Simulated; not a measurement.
# Pb2Pt4O8, r2SCAN: a self-consistent calculation at fixed positions

Program: an electronic-structure code (development build), plane waves with its own PAW datasets. The cell matches entry 1004132 of the Crystallography Open Database, at 1.046 times its volume per atom. It carries a charge of -1 e.

## Input

Lengths are in Å, energies in eV and positions fractional. Keys for the starting density, mixing and convergence are left out.

```yaml
crystal:
  lattice:
    - [6.208594, 0.0, 0.0]
    - [-2.878798, 6.106402, 0.0]
    - [-1.815964, -1.634429, 5.076854]
  atoms:
    - { symbol: Pb, position: [0.75, 0.8609, 0.143] }
    - { symbol: Pb, position: [0.25, 0.1391, 0.857] }
    - { symbol: Pt, position: [0.0, 0.5, 0.5] }
    - { symbol: Pt, position: [0.5, 0.0, 0.5] }
    - { symbol: Pt, position: [0.0, 0.5, 0.0] }
    - { symbol: Pt, position: [0.5, 0.5, 0.5] }
    - { symbol: O, position: [0.598, 0.282, 0.35] }
    - { symbol: O, position: [0.402, 0.718, 0.65] }
    - { symbol: O, position: [0.336, 0.5, 0.12] }
    - { symbol: O, position: [0.664, 0.5, 0.88] }
    - { symbol: O, position: [0.163, 0.85, 0.176] }
    - { symbol: O, position: [0.837, 0.15, 0.824] }
    - { symbol: O, position: [0.127, 0.274, 0.481] }
    - { symbol: O, position: [0.873, 0.726, 0.519] }
kpoints:
  mp_grid: { grid: [4, 3, 4], shift: [0.0, 0.5, 0.0] }
magnetization:
  spin_polarized: false
scf:
  occupations: { method: fermi_dirac }
  lower_state_search: "off"
hamiltonian:
  pseudopotentials: { kind: paw }
  xc: r2scan
total_charge: -1
basis:
  ecutwfc: 500
```

## Result

- Free energy: -78516.1294 eV per cell, -5608.2950 eV per atom (its zero depends on the PAW datasets)
- Energy extrapolated to zero smearing: -78516.0734 eV per cell
- Valence electrons: 149
- k-points at the start of the run: 26
- Spin: not polarised

Electrons near each atom are the smooth valence density's integral over a sphere (radii in Å: Pb 1.40, Pt 1.40, O 0.95). The spheres may overlap, only waves up to 11 Å⁻¹ are summed, and the values aren't ionic charges.

| Atom | Electrons |
|---|---|
| Pb 1 | 11.86 |
| Pb 2 | 11.86 |
| Pt 3 | 17.28 |
| Pt 4 | 17.20 |
| Pt 5 | 17.31 |
| Pt 6 | 17.35 |
| O 7 | 5.70 |
| O 8 | 5.70 |
| O 9 | 5.72 |
| O 10 | 5.72 |
| O 11 | 5.67 |
| O 12 | 5.67 |
| O 13 | 5.68 |
| O 14 | 5.68 |

Long-wave Fourier components of the smooth valence density, as the integral over the cell of the density times exp(-iG·r), in electrons:

| h k l | d, Å | Re | Im |
|---|---|---|---|
| 0 1 0 | 5.813 | -24.6 | 0.00 |
| 1 -1 0 | 5.383 | -9.72 | 0.00 |
| 1 0 0 | 5.100 | -1.02 | 0.00 |
| 0 0 1 | 5.077 | -20.3 | 0.00 |
| 1 0 -1 | 4.719 | 18.9 | 0.00 |
| 0 1 -1 | 4.582 | -4.47 | 0.00 |
| 1 -1 -1 | 4.024 | 6.85 | 0.00 |
| 1 -1 1 | 3.433 | 6.73 | 0.00 |
| 1 1 -1 | 3.385 | -14.0 | 0.00 |
| 0 1 1 | 3.349 | 12.7 | 0.00 |
| 1 -2 0 | 3.337 | 3.10 | 0.00 |
| 1 1 0 | 3.138 | -21.6 | 0.00 |
| 1 0 1 | 3.021 | 21.5 | 0.00 |
| 2 -1 -1 | 2.998 | -26.2 | 0.00 |

This state isn't known to be the ground state.
